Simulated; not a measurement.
# P2Na6, ωPBEh: a self-consistent calculation at fixed positions

Program: an electronic-structure code (development build), plane waves with its own PAW datasets. The cell is strained, with displaced atoms. It was generated, and needn't be a real material.

## Input

Lengths are in Å, energies in eV and positions fractional. Keys for the starting density, mixing and convergence are left out.

```yaml
crystal:
  lattice:
    - [5.022224, 0.006822, -0.001409]
    - [-2.505204, 4.335942, -0.005211]
    - [-0.002489, -0.012066, 8.816678]
  atoms:
    - { symbol: P, position: [0.35196, 0.642356, 0.253575] }
    - { symbol: P, position: [0.65607, 0.318298, 0.736294] }
    - { symbol: Na, position: [0.023188, 0.017253, 0.258824] }
    - { symbol: Na, position: [0.002855, 0.998979, 0.731518] }
    - { symbol: Na, position: [0.328472, 0.653168, 0.577846] }
    - { symbol: Na, position: [0.656004, 0.336857, 0.091686] }
    - { symbol: Na, position: [0.327241, 0.683008, 0.927985] }
    - { symbol: Na, position: [0.647163, 0.323018, 0.404487] }
kpoints:
  mp_grid: { grid: [3, 3, 1], shift: [0, 0, 0] }
magnetization:
  spin_polarized: false
scf:
  occupations: { method: fermi_dirac }
hamiltonian:
  pseudopotentials: { kind: paw }
  xc: wpbeh
basis:
  ecutwfc: 420
```

## Result

The hybrid ran on the mesh above. Its free energy and density were then corrected to a 4×4×2 mesh, by adding the change that a PBE run showed between the two meshes.

- Free energy: -10438.7885 eV per cell, -1304.8486 eV per atom (its zero depends on the PAW datasets)
- Valence electrons: 64
- k-points at the start of the run: 5
- Spin: not polarised

Electrons near each atom are the smooth valence density's integral over a sphere (radii in Å: P 1.39, Na 1.40). The spheres may overlap, only waves up to 11 Å⁻¹ are summed, and the values aren't ionic charges.

| Atom | Electrons |
|---|---|
| P 1 | 4.35 |
| P 2 | 4.29 |
| Na 3 | 8.33 |
| Na 4 | 8.32 |
| Na 5 | 8.28 |
| Na 6 | 8.26 |
| Na 7 | 8.25 |
| Na 8 | 8.29 |

Long-wave Fourier components of the smooth valence density, as its integral over the cell times exp(-iG·r), in electrons:

| h k l | d, Å | Re | Im |
|---|---|---|---|
| 0 0 1 | 8.817 | -1.73 | -1.73 |
| 0 0 2 | 4.408 | -7.09 | -1.54 |
| 1 0 0 | 4.352 | -4.81 | -2.16 |
| 1 -1 0 | 4.342 | -2.21 | -0.93 |
| 0 1 0 | 4.339 | -3.20 | -1.33 |
| 1 0 -1 | 3.905 | -7.52 | -1.70 |
| 1 0 1 | 3.900 | 5.82 | 1.82 |
| 0 1 -1 | 3.897 | 8.05 | -0.20 |
| 1 -1 1 | 3.896 | -9.65 | -1.38 |
| 1 -1 -1 | 3.894 | 5.48 | 0.27 |
| 0 1 1 | 3.889 | -9.26 | 2.36 |
| 1 0 -2 | 3.100 | -18.1 | -0.83 |
| 0 1 -2 | 3.097 | -17.5 | 2.52 |
| 1 -1 2 | 3.095 | -17.9 | 0.50 |

This state isn't known to be the ground state.
